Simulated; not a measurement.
# Br6TeK2, a composed functional: a self-consistent calculation at fixed positions

Program: an electronic-structure code (development build), plane waves with its own PAW datasets. The cell is a slab in vacuum. It was generated, and needn't be a real material.

## Input

Lengths are in Å, energies in eV and positions fractional. Keys for the starting density, mixing and convergence are left out.

```yaml
crystal:
  lattice:
    - [7.689288, 0.0, 0.0]
    - [-0.040838, 7.394284, 0.0]
    - [0.0, 0.0, 20.12018575]
  atoms:
    - { symbol: Br, position: [0.136361, 0.372825, 0.42871144] }
    - { symbol: Br, position: [0.653847, 0.395088, 0.42246131] }
    - { symbol: Br, position: [0.643706, 0.87865, 0.43233047] }
    - { symbol: Br, position: [0.139262, 0.86942, 0.43105782] }
    - { symbol: Br, position: [0.88285, 0.126066, 0.55235701] }
    - { symbol: Br, position: [0.382384, 0.597188, 0.56172703] }
    - { symbol: Te, position: [0.878722, 0.10377, 0.43232604] }
    - { symbol: K, position: [0.873484, 0.564073, 0.55681906] }
    - { symbol: K, position: [0.389351, 0.119811, 0.57753869] }
kpoints:
  mp_grid: { grid: [3, 3, 1], shift: [0.5, 0.0, 0.0] }
magnetization:
  spin_polarized: false
scf:
  occupations: { method: fermi_dirac }
  lower_state_search: "off"
hamiltonian:
  pseudopotentials: { kind: paw }
  xc: { exchange: { rpw86: 0.86, pbe: 0.14 }, correlation: pbesol }
efield:
  axis: 3
  dipole_correction: true
basis:
  ecutwfc: 420
```

## Result

- Free energy: -27070.9017 eV per cell, -3007.8780 eV per atom (its zero depends on the PAW datasets)
- Energy extrapolated to zero smearing: -27070.8999 eV per cell
- Valence electrons: 76
- k-points at the start of the run: 5
- Spin: not polarised

Electrons near each atom are the smooth valence density's integral over a sphere (radii in Å: Br 1.40, Te 1.40, K 1.40). The spheres may overlap, only waves up to 11 Å⁻¹ are summed, and the values aren't ionic charges.

| Atom | Electrons |
|---|---|
| Br 1 | 6.01 |
| Br 2 | 6.00 |
| Br 3 | 6.10 |
| Br 4 | 6.01 |
| Br 5 | 6.15 |
| Br 6 | 5.99 |
| Te 7 | 13.98 |
| K 8 | 7.78 |
| K 9 | 7.76 |

Long-wave Fourier components of the smooth valence density, as the integral over the cell of the density times exp(-iG·r), in electrons:

| h k l | d, Å | Re | Im |
|---|---|---|---|
| 0 0 1 | 20.120 | -68.1 | -6.58 |
| 0 0 2 | 10.060 | 47.0 | 10.8 |
| 1 0 0 | 7.689 | 10.2 | 10.6 |
| 0 1 0 | 7.394 | 8.02 | -11.0 |
| 1 0 1 | 7.183 | -4.64 | -15.5 |
| 1 0 -1 | 7.183 | -14.7 | -4.18 |
| 0 1 1 | 6.940 | -9.41 | 5.21 |
| 0 1 -1 | 6.940 | -4.94 | 14.1 |
| 0 0 3 | 6.707 | -19.6 | -11.5 |
| 1 0 2 | 6.109 | -0.45 | 17.3 |
| 1 0 -2 | 6.109 | 16.5 | -1.89 |
| 0 1 2 | 5.958 | 8.70 | 2.02 |
| 0 1 -2 | 5.958 | 0.94 | -14.3 |
| 1 -1 0 | 5.345 | 0.00 | 9.71 |

This state isn't known to be the ground state.
